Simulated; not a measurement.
# SH2, a composed functional: a self-consistent calculation at fixed positions

Program: an electronic-structure code (development build), plane waves with its own PAW datasets. The system is an isolated atom, molecule or cluster in a periodic box.

## Input

Lengths are in Å, energies in eV and positions fractional. Keys for the starting density, mixing and convergence are left out.

```yaml
crystal:
  lattice:
    - [10.909904, 0.0, 0.0]
    - [0.0, 11.128073, 0.0]
    - [0.0, 0.0, 11.882315]
  atoms:
    - { symbol: S, position: [0.509826684, 0.452166635, 0.482664581] }
    - { symbol: H, position: [0.461208726, 0.547833365, 0.423464895] }
    - { symbol: H, position: [0.538791274, 0.508135849, 0.576535105] }
kpoints:
  mp_grid: { grid: [1, 1, 1], shift: [0, 0, 0] }
magnetization:
  spin_polarized: false
scf:
  occupations: { method: gaussian, width: 0.0384 }
hamiltonian:
  pseudopotentials: { kind: paw }
  xc:
    exchange: pbe
    correlation: pbe
    exx: { coeff: 0.167, omega: 0.135 }
basis:
  ecutwfc: 420
```

## Result

- Free energy: -934.4606 eV per cell, -311.4869 eV per atom (its zero depends on the PAW datasets)
- Valence electrons: 8
- k-points at the start of the run: 1
- Spin: not polarised

Electrons near each atom are the smooth valence density's integral over a sphere (radii in Å: S 1.32, H 0.66). The spheres may overlap, only waves up to 11 Å⁻¹ are summed, and the values aren't ionic charges.

| Atom | Electrons |
|---|---|
| S 1 | 5.62 |
| H 2 | 0.72 |
| H 3 | 0.78 |

Long-wave Fourier components of the smooth valence density, as its integral over the cell times exp(-iG·r), in electrons:

| h k l | d, Å | Re | Im |
|---|---|---|---|
| 0 0 1 | 11.882 | -7.40 | -0.64 |
| 0 1 0 | 11.128 | -7.26 | -1.43 |
| 1 0 0 | 10.910 | -7.44 | 0.36 |
| 0 1 1 | 8.122 | 6.63 | 1.93 |
| 0 1 -1 | 8.122 | 6.81 | 0.81 |
| 1 0 1 | 8.036 | 6.80 | 0.26 |
| 1 0 -1 | 8.036 | 6.97 | -0.92 |
| 1 1 0 | 7.790 | 6.87 | 0.99 |
| 1 -1 0 | 7.790 | 6.64 | -1.66 |
| 1 1 1 | 6.515 | -6.20 | -1.53 |
| 1 1 -1 | 6.515 | -6.53 | -0.39 |
| 1 -1 1 | 6.515 | -6.14 | 1.11 |
| 1 -1 -1 | 6.515 | -6.15 | 2.05 |
| 0 0 2 | 5.941 | 5.86 | 1.09 |

This state isn't known to be the ground state.
